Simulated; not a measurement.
# Hg2Bi4S7Se, PBE: a self-consistent calculation at fixed positions

Program: an electronic-structure code (development build), plane waves with its own PAW datasets. The cell is a crystal's, with a point defect. It was generated, and needn't be a real material.

## Input

Lengths are in Å, energies in eV and positions fractional. Keys for the starting density, mixing and convergence are left out.

```yaml
crystal:
  lattice:
    - [-0.017792, 4.108961, 0.117945]
    - [7.201226, -2.085529, -0.087035]
    - [-0.426005, 1.698552, -12.13574]
  atoms:
    - { symbol: Hg, position: [0.982408, 0.962267, 0.000894] }
    - { symbol: Hg, position: [0.050683, 0.494325, 0.489034] }
    - { symbol: Bi, position: [0.205678, 0.088127, 0.613478] }
    - { symbol: Bi, position: [0.732842, 0.912587, 0.359037] }
    - { symbol: Bi, position: [0.359092, 0.623204, 0.856854] }
    - { symbol: Bi, position: [0.652591, 0.434005, 0.153367] }
    - { symbol: S, position: [0.761917, 0.289178, 0.925674] }
    - { symbol: S, position: [0.294362, 0.701616, 0.056631] }
    - { symbol: S, position: [0.879186, 0.799931, 0.823182] }
    - { symbol: S, position: [0.948719, 0.149988, 0.153652] }
    - { symbol: S, position: [0.602105, 0.786013, 0.596134] }
    - { symbol: Se, position: [0.416585, 0.198293, 0.43818] }
    - { symbol: S, position: [0.865529, 0.406328, 0.682065] }
    - { symbol: S, position: [0.144966, 0.612917, 0.288516] }
kpoints:
  mp_grid: { grid: [5, 3, 2], shift: [0.5, 0.0, 0.0] }
magnetization:
  spin_polarized: false
scf:
  occupations: { method: fermi_dirac }
  lower_state_search: "off"
hamiltonian:
  pseudopotentials: { kind: paw }
  xc: pbe
basis:
  ecutwfc: 420
```

## Result

- Free energy: -88994.9900 eV per cell, -6356.7850 eV per atom (its zero depends on the PAW datasets)
- Energy extrapolated to zero smearing: -88994.9710 eV per cell
- Valence electrons: 158
- k-points at the start of the run: 16
- Spin: not polarised

Electrons near each atom are the smooth valence density's integral over a sphere (radii in Å: Hg 1.40, Bi 1.40, S 1.32, Se 1.40). The spheres may overlap, only waves up to 11 Å⁻¹ are summed, and the values aren't ionic charges.

| Atom | Electrons |
|---|---|
| Hg 1 | 18.65 |
| Hg 2 | 18.54 |
| Bi 3 | 12.78 |
| Bi 4 | 12.55 |
| Bi 5 | 12.98 |
| Bi 6 | 12.57 |
| S 7 | 5.06 |
| S 8 | 5.30 |
| S 9 | 5.62 |
| S 10 | 5.33 |
| S 11 | 5.10 |
| Se 12 | 15.19 |
| S 13 | 5.13 |
| S 14 | 5.21 |

Long-wave Fourier components of the smooth valence density, as its integral over the cell times exp(-iG·r), in electrons:

| h k l | d, Å | Re | Im |
|---|---|---|---|
| 0 0 1 | 12.181 | -9.28 | -5.58 |
| 0 1 0 | 7.189 | -0.18 | -0.44 |
| 0 1 -1 | 6.276 | 12.8 | 17.2 |
| 0 1 1 | 6.109 | -2.31 | 16.8 |
| 0 0 2 | 6.090 | 33.6 | 6.62 |
| 0 1 -2 | 4.719 | 23.4 | -9.27 |
| 0 1 2 | 4.578 | -3.69 | -6.78 |
| 0 0 3 | 4.060 | -7.03 | -5.05 |
| 1 -1 0 | 3.936 | 7.68 | -0.13 |
| 1 0 0 | 3.925 | 15.1 | -2.67 |
| 1 -1 1 | 3.877 | 12.2 | 6.03 |
| 1 0 1 | 3.846 | 18.2 | 16.0 |
| 1 0 -1 | 3.634 | -6.86 | 8.26 |
| 1 -1 -1 | 3.626 | 18.9 | 2.67 |

This state isn't known to be the ground state.
